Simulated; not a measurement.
# GaMn3C, r2SCAN with spin-orbit coupling: a self-consistent calculation at fixed positions

Program: an electronic-structure code (development build), plane waves with its own PAW datasets. The cell matches entry 1008110 of the Crystallography Open Database, at 0.999 times its volume per atom.

## Input

Lengths are in Å, energies in eV and positions fractional. Keys for the starting density, mixing and convergence are left out.

```yaml
crystal:
  lattice:
    - [3.89482, 0.0, 0.0]
    - [0.0, 3.89482, 0.0]
    - [0.0, 0.0, 3.89482]
  atoms:
    - { symbol: Ga, position: [0.0, 0.0, 0.0] }
    - { symbol: Mn, position: [0.0, 0.5, 0.5], spin: 4.5, spin_axis: [1.0, 0.0, 0.0] }
    - { symbol: Mn, position: [0.5, 0.0, 0.5], spin: 4.5, spin_axis: [1.0, 0.0, 0.0] }
    - { symbol: Mn, position: [0.5, 0.5, 0.0], spin: 4.5, spin_axis: [1.0, 0.0, 0.0] }
    - { symbol: C, position: [0.5, 0.5, 0.5] }
kpoints:
  mp_grid: { grid: [5, 5, 5], shift: [0.0, 0.0, 0.0] }
magnetization:
  noncollinear: true
  spin_orbit: true
scf:
  occupations: { method: fermi_dirac }
hamiltonian:
  pseudopotentials: { kind: paw_fr }
  xc: r2scan
basis:
  ecutwfc: 500
```

## Result

- Free energy: -15748.8178 eV per cell, -3149.7636 eV per atom (its zero depends on the PAW datasets)
- Energy extrapolated to zero smearing: -15748.7825 eV per cell
- Valence electrons: 62
- k-points at the start of the run: 18
- Spin: spinor wavefunctions
- Total spin moment of the cell: about (9.2, 0.0, 0.0) μB

Electrons near each atom are the smooth valence density's integral over a sphere (radii in Å: Ga 1.40, Mn 1.40, C 1.06). The spheres may overlap, only waves up to 11 Å⁻¹ are summed, and the values aren't ionic charges. The spin moments are the program's own, under a smooth weight round each atom that overlaps its neighbours', so an atom can show some of a neighbour's spin and they needn't add up to the total.

| Atom | Electrons | Spin moment (x, y, z), μB |
|---|---|---|
| Ga 1 | 12.25 | -0.12, 0.00, 0.00 |
| Mn 2 | 14.96 | 2.98, 0.00, 0.00 |
| Mn 3 | 14.96 | 2.98, 0.00, 0.00 |
| Mn 4 | 14.96 | 2.98, 0.00, 0.00 |
| C 5 | 4.31 | 0.56, 0.00, 0.00 |

Long-wave Fourier components of the smooth valence density, as its integral over the cell times exp(-iG·r), in electrons:

| h k l | d, Å | Re | Im |
|---|---|---|---|
| 0 0 1 | 3.895 | -4.54 | 0.00 |
| 0 1 0 | 3.895 | -4.54 | 0.00 |
| 1 0 0 | 3.895 | -4.54 | 0.00 |
| 0 1 1 | 2.754 | 1.00 | 0.00 |
| 0 1 -1 | 2.754 | 1.00 | 0.00 |
| 1 0 1 | 2.754 | 1.00 | 0.00 |
| 1 0 -1 | 2.754 | 1.00 | 0.00 |
| 1 1 0 | 2.754 | 1.00 | 0.00 |
| 1 -1 0 | 2.754 | 1.00 | 0.00 |
| 1 1 1 | 2.249 | 31.1 | 0.00 |
| 1 1 -1 | 2.249 | 31.1 | 0.00 |
| 1 -1 1 | 2.249 | 31.1 | 0.00 |
| 1 -1 -1 | 2.249 | 31.1 | 0.00 |
| 0 0 2 | 1.947 | 29.8 | 0.00 |

This state isn't known to be the ground state.
